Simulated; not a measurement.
# Tm2Ge2Ba2S8, a composed functional: a self-consistent calculation at fixed positions

Program: an electronic-structure code (development build), plane waves with its own PAW datasets. The cell is a slab in vacuum. It was generated, and needn't be a real material.

## Input

Lengths are in Å, energies in eV and positions fractional. Keys for the starting density, mixing and convergence are left out.

```yaml
crystal:
  lattice:
    - [12.608469, 0.0, 0.0]
    - [-0.170587, -6.621078, 0.0]
    - [0.0, 0.0, 20.42167872]
  atoms:
    - { symbol: Tm, position: [0.30436, 0.490274, 0.53463504] }
    - { symbol: Tm, position: [0.402898, 0.984397, 0.41622435] }
    - { symbol: Ge, position: [0.537224, 0.507064, 0.46260299] }
    - { symbol: Ge, position: [0.157639, 0.028088, 0.48722886] }
    - { symbol: Ba, position: [0.987301, 0.491042, 0.43255871] }
    - { symbol: Ba, position: [0.717106, 0.010985, 0.50369996] }
    - { symbol: S, position: [0.719743, 0.51722, 0.45426188] }
    - { symbol: S, position: [0.989609, 0.022211, 0.4943601] }
    - { symbol: S, position: [0.468794, 0.776652, 0.52484818] }
    - { symbol: S, position: [0.222013, 0.232972, 0.42144044] }
    - { symbol: S, position: [0.474342, 0.241682, 0.5119579] }
    - { symbol: S, position: [0.21035, 0.740764, 0.42966719] }
    - { symbol: S, position: [0.082195, 0.603217, 0.57920967] }
    - { symbol: S, position: [0.225055, 0.11105, 0.58377565] }
kpoints:
  mp_grid: { grid: [2, 3, 1], shift: [0.0, 0.0, 0.0] }
magnetization:
  spin_polarized: false
scf:
  occupations: { method: gaussian, width: 0.265 }
  lower_state_search: "off"
hamiltonian:
  pseudopotentials: { kind: paw }
  xc: { exchange: { pbe: 0.1, slater: 0.9 }, correlation: pbe }
efield:
  axis: 3
  dipole_correction: true
basis:
  ecutwfc: 420
```

## Result

- Free energy: -51995.8857 eV per cell, -3713.9918 eV per atom (its zero depends on the PAW datasets)
- Energy extrapolated to zero smearing: -51995.3599 eV per cell
- Valence electrons: 142
- k-points at the start of the run: 4
- Spin: not polarised

Electrons near each atom are the smooth valence density's integral over a sphere (radii in Å: Tm 1.40, Ge 1.40, Ba 1.40, S 1.32). The spheres may overlap, only waves up to 11 Å⁻¹ are summed, and the values aren't ionic charges.

| Atom | Electrons |
|---|---|
| Tm 1 | 20.75 |
| Tm 2 | 20.85 |
| Ge 3 | 13.13 |
| Ge 4 | 13.63 |
| Ba 5 | 7.28 |
| Ba 6 | 7.25 |
| S 7 | 5.20 |
| S 8 | 5.30 |
| S 9 | 5.25 |
| S 10 | 5.45 |
| S 11 | 5.38 |
| S 12 | 5.23 |
| S 13 | 4.93 |
| S 14 | 5.18 |

Long-wave Fourier components of the smooth valence density, as its integral over the cell times exp(-iG·r), in electrons:

| h k l | d, Å | Re | Im |
|---|---|---|---|
| 0 0 1 | 20.422 | -132 | -14.5 |
| 1 0 0 | 12.604 | -22.3 | -48.4 |
| 1 0 1 | 10.726 | 20.1 | 50.7 |
| 1 0 -1 | 10.726 | 21.9 | 36.8 |
| 0 0 2 | 10.211 | 105 | 24.5 |
| 1 0 2 | 7.934 | -16.6 | -42.8 |
| 1 0 -2 | 7.934 | -17.7 | -20.0 |
| 0 0 3 | 6.807 | -69.0 | -27.4 |
| 0 1 0 | 6.621 | 0.48 | -2.12 |
| 2 0 0 | 6.302 | -3.58 | 5.24 |
| 0 1 1 | 6.298 | 1.42 | -5.89 |
| 0 1 -1 | 6.298 | -0.09 | 10.3 |
| 2 0 1 | 6.022 | 8.66 | -10.5 |
| 2 0 -1 | 6.022 | -1.58 | 2.77 |

This state isn't known to be the ground state.
